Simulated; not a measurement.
# Cr2N2Br2, PBEsol: a self-consistent calculation at fixed positions

Program: an electronic-structure code (development build), plane waves with its own PAW datasets. The cell is a known structure type with other elements put in, then strained and with its atoms displaced. It was generated, and needn't be a real material.

## Input

Lengths are in Å, energies in eV and positions fractional. Keys for the starting density, mixing and convergence are left out.

```yaml
crystal:
  lattice:
    - [3.87768, -0.001224, 0.031984]
    - [-0.001024, 3.23529, 0.030854]
    - [0.069217, 0.079807, 8.656867]
  atoms:
    - { symbol: Cr, position: [0.263667, 0.266959, 0.115421] }
    - { symbol: Cr, position: [0.793858, 0.778967, 0.892742] }
    - { symbol: "N", position: [0.27265, 0.745363, 0.974329] }
    - { symbol: "N", position: [0.771586, 0.251325, 0.016131] }
    - { symbol: Br, position: [0.242336, 0.791862, 0.308138] }
    - { symbol: Br, position: [0.754604, 0.242941, 0.678217] }
kpoints:
  mp_grid: { grid: [5, 6, 2], shift: [0.5, 0.5, 0.5] }
magnetization:
  spin_polarized: false
scf:
  occupations: { method: fermi_dirac }
hamiltonian:
  pseudopotentials: { kind: paw }
  xc: pbesol
basis:
  ecutwfc: 420
```

## Result

- Free energy: -12928.7279 eV per cell, -2154.7880 eV per atom (its zero depends on the PAW datasets)
- Energy extrapolated to zero smearing: -12928.5569 eV per cell
- Valence electrons: 52
- k-points at the start of the run: 30
- Spin: not polarised

Electrons near each atom are the smooth valence density's integral over a sphere (radii in Å: Cr 1.40, N 1.02, Br 1.40). The spheres may overlap, only waves up to 11 Å⁻¹ are summed, and the values aren't ionic charges.

| Atom | Electrons |
|---|---|
| Cr 1 | 13.92 |
| Cr 2 | 14.01 |
| N 3 | 4.79 |
| N 4 | 4.82 |
| Br 5 | 6.23 |
| Br 6 | 6.12 |

Long-wave Fourier components of the smooth valence density, as its integral over the cell times exp(-iG·r), in electrons:

| h k l | d, Å | Re | Im |
|---|---|---|---|
| 0 0 1 | 8.655 | 24.6 | -0.42 |
| 0 0 2 | 4.327 | 5.64 | -0.31 |
| 1 0 0 | 3.877 | 2.27 | -0.40 |
| 1 0 1 | 3.560 | -17.3 | 1.89 |
| 1 0 -1 | 3.517 | 19.9 | -2.31 |
| 0 1 0 | 3.235 | 1.61 | -0.25 |
| 0 1 1 | 3.049 | -7.41 | 1.57 |
| 0 1 -1 | 3.012 | 7.69 | -0.67 |
| 1 0 2 | 2.911 | -11.7 | 4.27 |
| 0 0 3 | 2.885 | 1.83 | 1.89 |
| 1 0 -2 | 2.865 | 12.3 | -1.64 |
| 0 1 2 | 2.615 | -21.3 | 3.18 |
| 0 1 -2 | 2.568 | 20.2 | -2.06 |
| 1 -1 0 | 2.485 | 7.06 | -0.15 |

This state isn't known to be the ground state.
